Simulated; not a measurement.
# As6F8, a composed functional: a self-consistent calculation at fixed positions

Program: an electronic-structure code (development build), plane waves with its own PAW datasets. The cell is a known structure type with other elements put in, then strained and with its atoms displaced. It was generated, and needn't be a real material.

## Input

Lengths are in Å, energies in eV and positions fractional. Keys for the starting density, mixing and convergence are left out.

```yaml
crystal:
  lattice:
    - [-3.646201, 3.631534, 3.648809]
    - [3.641849, -3.618028, 3.630951]
    - [3.649372, 3.6212, -3.635303]
  atoms:
    - { symbol: As, position: [0.316154, 0.631573, 0.382528] }
    - { symbol: As, position: [0.36369, 0.196835, 0.527463] }
    - { symbol: As, position: [0.72597, 0.869323, 0.159528] }
    - { symbol: As, position: [0.102262, 0.743508, 0.884668] }
    - { symbol: As, position: [0.549776, 0.343922, 0.187666] }
    - { symbol: As, position: [0.880826, 0.075421, 0.791327] }
    - { symbol: F, position: [0.130487, 0.076262, 0.080103] }
    - { symbol: F, position: [0.848858, 0.478184, 0.003453] }
    - { symbol: F, position: [0.526602, 0.017947, 0.353148] }
    - { symbol: F, position: [0.002988, 0.834628, 0.538974] }
    - { symbol: F, position: [0.32631, 0.4877, 0.949757] }
    - { symbol: F, position: [0.652073, 0.640291, 0.715156] }
    - { symbol: F, position: [0.985104, 0.305438, 0.526939] }
    - { symbol: F, position: [0.504254, 0.993988, 0.838264] }
kpoints:
  mp_grid: { grid: [4, 4, 4], shift: [0.0, 0.5, 0.0] }
magnetization:
  spin_polarized: false
scf:
  occupations: { method: gaussian, width: 0.157 }
  lower_state_search: "off"
hamiltonian:
  pseudopotentials: { kind: paw }
  xc: { exchange: { rpbe: 0.26, pbe: 0.74 }, correlation: pbesol }
basis:
  ecutwfc: 420
```

## Result

- Free energy: -35650.2535 eV per cell, -2546.4467 eV per atom (its zero depends on the PAW datasets)
- Energy extrapolated to zero smearing: -35650.2102 eV per cell
- Valence electrons: 146
- k-points at the start of the run: 32
- Spin: not polarised

Electrons near each atom are the smooth valence density's integral over a sphere (radii in Å: As 1.40, F 0.96). The spheres may overlap, only waves up to 11 Å⁻¹ are summed, and the values aren't ionic charges.

| Atom | Electrons |
|---|---|
| As 1 | 13.52 |
| As 2 | 13.56 |
| As 3 | 13.44 |
| As 4 | 13.60 |
| As 5 | 13.52 |
| As 6 | 13.62 |
| F 7 | 6.77 |
| F 8 | 6.60 |
| F 9 | 6.69 |
| F 10 | 6.61 |
| F 11 | 6.64 |
| F 12 | 6.64 |
| F 13 | 6.61 |
| F 14 | 6.62 |

Long-wave Fourier components of the smooth valence density, as its integral over the cell times exp(-iG·r), in electrons:

| h k l | d, Å | Re | Im |
|---|---|---|---|
| 1 0 -1 | 5.155 | 9.75 | -9.47 |
| 0 1 0 | 5.149 | 10.3 | 2.61 |
| 1 0 0 | 5.147 | -6.52 | -1.86 |
| 0 0 1 | 5.144 | 5.97 | -0.17 |
| 1 -1 0 | 5.140 | 7.82 | -0.33 |
| 0 1 -1 | 5.128 | 2.16 | 1.37 |
| 1 -1 -1 | 3.646 | 1.16 | -0.98 |
| 1 1 -1 | 3.640 | 1.50 | -0.74 |
| 1 -1 1 | 3.626 | 0.56 | -4.28 |
| 2 -1 -1 | 2.975 | -4.14 | 4.36 |
| 2 0 -1 | 2.975 | -0.92 | -24.8 |
| 0 1 1 | 2.975 | -4.80 | 13.7 |
| 1 1 0 | 2.974 | 5.24 | 19.8 |
| 1 0 -2 | 2.973 | -5.56 | -25.8 |

This state isn't known to be the ground state.
